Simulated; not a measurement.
# Ba3Sb3Na3, PBE: a self-consistent calculation at fixed positions

Program: an electronic-structure code (development build), plane waves with its own PAW datasets. The cell is a known structure type with other elements put in, then strained and with its atoms displaced. It was generated, and needn't be a real material.

## Input

Lengths are in Å, energies in eV and positions fractional. Keys for the starting density, mixing and convergence are left out.

```yaml
crystal:
  lattice:
    - [4.354427, 7.574764, -0.04376]
    - [-4.23968, 7.508515, -0.054962]
    - [0.006638, -0.033776, 5.043667]
  atoms:
    - { symbol: Ba, position: [0.431932, 0.606145, 0.021393] }
    - { symbol: Ba, position: [0.560727, 0.994642, 0.890326] }
    - { symbol: Ba, position: [0.035387, 0.427699, 0.081671] }
    - { symbol: Sb, position: [0.037266, 0.012217, 0.037694] }
    - { symbol: Na, position: [0.280645, 0.978792, 0.535682] }
    - { symbol: Na, position: [0.028275, 0.739685, 0.553888] }
    - { symbol: Na, position: [0.82996, 0.163698, 0.510214] }
    - { symbol: Sb, position: [0.66042, 0.696246, 0.564871] }
    - { symbol: Sb, position: [0.300934, 0.381872, 0.444057] }
kpoints:
  mp_grid: { grid: [3, 3, 4], shift: [0.0, 0.5, 0.5] }
magnetization:
  spin_polarized: false
scf:
  occupations: { method: fermi_dirac }
  lower_state_search: "off"
hamiltonian:
  pseudopotentials: { kind: paw }
  xc: pbe
basis:
  ecutwfc: 420
```

## Result

- Free energy: -41766.0392 eV per cell, -4640.6710 eV per atom (its zero depends on the PAW datasets)
- Energy extrapolated to zero smearing: -41766.0383 eV per cell
- Valence electrons: 102
- k-points at the start of the run: 18
- Spin: not polarised

Electrons near each atom are the smooth valence density's integral over a sphere (radii in Å: Ba 1.40, Sb 1.40, Na 1.40). The spheres may overlap, only waves up to 11 Å⁻¹ are summed, and the values aren't ionic charges.

| Atom | Electrons |
|---|---|
| Ba 1 | 7.36 |
| Ba 2 | 7.46 |
| Ba 3 | 7.44 |
| Sb 4 | 13.14 |
| Na 5 | 8.35 |
| Na 6 | 8.32 |
| Na 7 | 8.28 |
| Sb 8 | 13.28 |
| Sb 9 | 13.26 |

Long-wave Fourier components of the smooth valence density, as the integral over the cell of the density times exp(-iG·r), in electrons:

| h k l | d, Å | Re | Im |
|---|---|---|---|
| 1 1 0 | 7.540 | 0.06 | -3.20 |
| 1 0 0 | 7.516 | 5.38 | -9.15 |
| 0 1 0 | 7.418 | 5.48 | 6.61 |
| 0 0 1 | 5.043 | -16.8 | 2.63 |
| 2 1 0 | 4.368 | 24.3 | 4.78 |
| 1 2 0 | 4.310 | 24.9 | -16.3 |
| 1 -1 0 | 4.297 | 17.7 | 9.20 |
| 1 1 -1 | 4.218 | 6.70 | -1.45 |
| 1 0 -1 | 4.196 | 15.0 | 5.47 |
| 0 1 -1 | 4.188 | 17.6 | -10.6 |
| 1 0 1 | 4.180 | -2.35 | -7.66 |
| 1 1 1 | 4.167 | 13.7 | -10.3 |
| 0 1 1 | 4.153 | -2.88 | 3.16 |
| 2 2 0 | 3.770 | 4.49 | -3.89 |

This state isn't known to be the ground state.
